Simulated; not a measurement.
# Nb5Pd4P4, r2SCAN: a self-consistent calculation at fixed positions

Program: an electronic-structure code (development build), plane waves with its own PAW datasets. The cell is strained, with displaced atoms. It was generated, and needn't be a real material.

## Input

Lengths are in Å, energies in eV and positions fractional. Keys for the starting density, mixing and convergence are left out.

```yaml
crystal:
  lattice:
    - [0.080635, -0.012736, 3.702786]
    - [5.380363, -5.282248, 1.983676]
    - [5.257228, 5.239749, -1.755198]
  atoms:
    - { symbol: Nb, position: [0.039271, 0.007448, 0.01395] }
    - { symbol: Nb, position: [0.324672, 0.9272, 0.658632] }
    - { symbol: Nb, position: [0.329923, 0.279295, 0.933653] }
    - { symbol: Nb, position: [0.545224, 0.06986, 0.318735] }
    - { symbol: Nb, position: [0.688676, 0.690474, 0.077236] }
    - { symbol: Pd, position: [0.101474, 0.278231, 0.501579] }
    - { symbol: Pd, position: [0.439241, 0.503736, 0.288365] }
    - { symbol: Pd, position: [0.900999, 0.712886, 0.468879] }
    - { symbol: Pd, position: [0.533882, 0.535548, 0.691541] }
    - { symbol: P, position: [0.210231, 0.826598, 0.303018] }
    - { symbol: P, position: [0.069027, 0.726412, 0.839756] }
    - { symbol: P, position: [0.774585, 0.143789, 0.678571] }
    - { symbol: P, position: [0.966789, 0.302524, 0.185403] }
kpoints:
  mp_grid: { grid: [5, 3, 3], shift: [0.5, 0.0, 0.0] }
magnetization:
  spin_polarized: false
scf:
  occupations: { method: fermi_dirac }
  lower_state_search: "off"
hamiltonian:
  pseudopotentials: { kind: paw }
  xc: r2scan
basis:
  ecutwfc: 500
```

## Result

- Free energy: -53805.6955 eV per cell, -4138.8997 eV per atom (its zero depends on the PAW datasets)
- Energy extrapolated to zero smearing: -53805.5881 eV per cell
- Valence electrons: 157
- k-points at the start of the run: 23
- Spin: not polarised

Electrons near each atom are the smooth valence density's integral over a sphere (radii in Å: Nb 1.40, Pd 1.40, P 1.39). The spheres may overlap, only waves up to 11 Å⁻¹ are summed, and the values aren't ionic charges.

| Atom | Electrons |
|---|---|
| Nb 1 | 11.59 |
| Nb 2 | 11.45 |
| Nb 3 | 11.21 |
| Nb 4 | 11.47 |
| Nb 5 | 11.28 |
| Pd 6 | 17.60 |
| Pd 7 | 17.56 |
| Pd 8 | 17.67 |
| Pd 9 | 17.33 |
| P 10 | 5.28 |
| P 11 | 4.93 |
| P 12 | 5.05 |
| P 13 | 5.11 |

Long-wave Fourier components of the smooth valence density, as its integral over the cell times exp(-iG·r), in electrons:

| h k l | d, Å | Re | Im |
|---|---|---|---|
| 0 1 0 | 7.503 | -11.1 | 3.56 |
| 0 0 1 | 7.444 | -21.1 | -6.70 |
| 0 1 1 | 5.315 | 9.90 | -0.02 |
| 0 1 -1 | 5.254 | 9.16 | -4.03 |
| 0 2 0 | 3.751 | -0.59 | -10.8 |
| 0 0 2 | 3.722 | 7.28 | -1.37 |
| 1 1 0 | 3.542 | -0.79 | -6.33 |
| 1 1 -1 | 3.497 | -2.30 | -5.50 |
| 1 0 0 | 3.483 | -8.60 | -9.20 |
| 1 0 -1 | 3.449 | -10.2 | 0.51 |
| 0 2 1 | 3.365 | 1.17 | -0.21 |
| 0 1 2 | 3.350 | 19.7 | -4.03 |
| 0 2 -1 | 3.335 | 11.3 | 0.58 |
| 0 1 -2 | 3.319 | 4.70 | -4.08 |

This state isn't known to be the ground state.
